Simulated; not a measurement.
# AlPO4, PBE: a self-consistent calculation at fixed positions

Program: an electronic-structure code (development build), plane waves with its own PAW datasets. The cell is a known structure type with other elements put in, then strained and with its atoms displaced. It was generated, and needn't be a real material.

## Input

Lengths are in Å, energies in eV and positions fractional. Keys for the starting density, mixing and convergence are left out.

```yaml
crystal:
  lattice:
    - [-2.37575, 2.357021, 3.291952]
    - [2.308746, -2.355517, 3.241609]
    - [2.428758, 2.408525, -3.290846]
  atoms:
    - { symbol: Al, position: [0.974092, 0.996396, 0.010399] }
    - { symbol: P, position: [0.240738, 0.742862, 0.520405] }
    - { symbol: O, position: [0.383927, 0.369396, 0.500119] }
    - { symbol: O, position: [0.622124, 0.092429, 0.957334] }
    - { symbol: O, position: [0.891901, 0.858111, 0.512322] }
    - { symbol: O, position: [0.151657, 0.641078, 0.058983] }
kpoints:
  mp_grid: { grid: [5, 5, 5], shift: [0.5, 0.0, 0.5] }
magnetization:
  spin_polarized: false
scf:
  occupations: { method: fermi_dirac }
  lower_state_search: "off"
hamiltonian:
  pseudopotentials: { kind: paw }
  xc: pbe
basis:
  ecutwfc: 420
```

## Result

- Free energy: -3564.0289 eV per cell, -594.0048 eV per atom (its zero depends on the PAW datasets)
- Energy extrapolated to zero smearing: -3564.0289 eV per cell
- Valence electrons: 32
- k-points at the start of the run: 63
- Spin: not polarised

Electrons near each atom are the smooth valence density's integral over a sphere (radii in Å: Al 1.40, P 1.39, O 0.95). The spheres may overlap, only waves up to 11 Å⁻¹ are summed, and the values aren't ionic charges.

| Atom | Electrons |
|---|---|
| Al 1 | 3.67 |
| P 2 | 6.01 |
| O 3 | 5.60 |
| O 4 | 5.79 |
| O 5 | 5.67 |
| O 6 | 5.64 |

Long-wave Fourier components of the smooth valence density, as its integral over the cell times exp(-iG·r), in electrons:

| h k l | d, Å | Re | Im |
|---|---|---|---|
| 1 0 -1 | 3.873 | 2.17 | 3.94 |
| 1 0 0 | 3.851 | 0.39 | -2.92 |
| 0 1 -1 | 3.848 | 0.75 | -3.94 |
| 0 1 0 | 3.797 | 1.46 | 3.58 |
| 0 0 1 | 3.397 | -1.61 | 0.07 |
| 1 -1 0 | 3.322 | -1.23 | -0.16 |
| 1 1 -1 | 3.266 | -1.16 | -0.19 |
| 1 -1 1 | 2.382 | -13.5 | 2.61 |
| 1 1 -2 | 2.371 | -0.22 | 14.4 |
| 1 -1 -1 | 2.368 | -13.2 | 1.47 |
| 2 0 -1 | 2.347 | -0.80 | -14.2 |
| 1 1 0 | 2.338 | 1.04 | 14.4 |
| 0 2 -1 | 2.312 | 3.19 | -14.0 |
| 0 1 -2 | 2.045 | -2.54 | -1.51 |

This state isn't known to be the ground state.
